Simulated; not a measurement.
# Sr4B8Ir8, r2SCAN: a self-consistent calculation at fixed positions

Program: an electronic-structure code (development build), plane waves with its own PAW datasets. The cell is strained, with displaced atoms. It was generated, and needn't be a real material.

## Input

Lengths are in Å, energies in eV and positions fractional. Keys for the starting density, mixing and convergence are left out.

```yaml
crystal:
  lattice:
    - [-5.348095, 4.729851, 5.935931]
    - [0.012991, -4.637919, 2.907801]
    - [5.385171, 0.029923, 2.977603]
  atoms:
    - { symbol: Sr, position: [0.003087, 0.017116, 0.996412] }
    - { symbol: Sr, position: [0.508659, 0.502469, 0.502874] }
    - { symbol: Sr, position: [0.126701, 0.609056, 0.653213] }
    - { symbol: Sr, position: [0.630803, 0.121216, 0.139594] }
    - { symbol: B, position: [0.165788, 0.510315, 0.156504] }
    - { symbol: B, position: [0.653777, 0.031227, 0.659721] }
    - { symbol: B, position: [0.342064, 0.9802, 0.346064] }
    - { symbol: B, position: [0.838516, 0.477675, 0.836803] }
    - { symbol: B, position: [0.48074, 0.627066, 0.963837] }
    - { symbol: B, position: [0.97316, 0.101071, 0.482079] }
    - { symbol: B, position: [0.28215, 0.155897, 0.79592] }
    - { symbol: B, position: [0.802209, 0.654084, 0.296509] }
    - { symbol: Ir, position: [0.306758, 0.315448, 0.061251] }
    - { symbol: Ir, position: [0.813458, 0.826241, 0.560182] }
    - { symbol: Ir, position: [0.182471, 0.174893, 0.423695] }
    - { symbol: Ir, position: [0.68163, 0.700924, 0.94921] }
    - { symbol: Ir, position: [0.301017, 0.798719, 0.073498] }
    - { symbol: Ir, position: [0.803219, 0.309202, 0.567038] }
    - { symbol: Ir, position: [0.441805, 0.936866, 0.676278] }
    - { symbol: Ir, position: [0.938782, 0.436389, 0.176873] }
kpoints:
  mp_grid: { grid: [2, 4, 3], shift: [0.0, 0.0, 0.5] }
magnetization:
  spin_polarized: false
scf:
  occupations: { method: fermi_dirac }
  lower_state_search: "off"
hamiltonian:
  pseudopotentials: { kind: paw }
  xc: r2scan
basis:
  ecutwfc: 500
```

## Result

- Free energy: -111075.0848 eV per cell, -5553.7542 eV per atom (its zero depends on the PAW datasets)
- Energy extrapolated to zero smearing: -111075.0252 eV per cell
- Valence electrons: 200
- k-points at the start of the run: 14
- Spin: not polarised

Electrons near each atom are the smooth valence density's integral over a sphere (radii in Å: Sr 1.40, B 1.15, Ir 1.40). The spheres may overlap, only waves up to 11 Å⁻¹ are summed, and the values aren't ionic charges.

| Atom | Electrons |
|---|---|
| Sr 1 | 8.18 |
| Sr 2 | 8.16 |
| Sr 3 | 8.16 |
| Sr 4 | 8.16 |
| B 5 | 3.50 |
| B 6 | 3.34 |
| B 7 | 3.25 |
| B 8 | 3.10 |
| B 9 | 3.29 |
| B 10 | 3.16 |
| B 11 | 2.97 |
| B 12 | 3.12 |
| Ir 13 | 16.58 |
| Ir 14 | 16.51 |
| Ir 15 | 16.49 |
| Ir 16 | 16.52 |
| Ir 17 | 16.48 |
| Ir 18 | 16.54 |
| Ir 19 | 16.51 |
| Ir 20 | 16.39 |

Long-wave Fourier components of the smooth valence density, as its integral over the cell times exp(-iG·r), in electrons:

| h k l | d, Å | Re | Im |
|---|---|---|---|
| 1 0 0 | 9.102 | 0.93 | 0.36 |
| 0 0 1 | 5.858 | 0.98 | -1.74 |
| 1 0 -1 | 5.372 | 5.18 | -2.26 |
| 0 1 0 | 5.287 | 1.92 | -0.41 |
| 1 -1 0 | 4.668 | -0.09 | 4.65 |
| 1 0 1 | 4.575 | -25.0 | -29.1 |
| 2 0 0 | 4.551 | -28.8 | 21.3 |
| 0 1 1 | 4.506 | -30.3 | 25.8 |
| 1 1 0 | 4.482 | -25.3 | -26.2 |
| 1 -1 -1 | 4.352 | 1.77 | 4.97 |
| 2 0 -1 | 3.944 | -1.34 | -4.92 |
| 1 1 1 | 3.785 | -4.21 | 0.70 |
| 2 -1 0 | 3.532 | -0.11 | -1.11 |
| 2 -1 -1 | 3.524 | 7.50 | -0.27 |

This state isn't known to be the ground state.
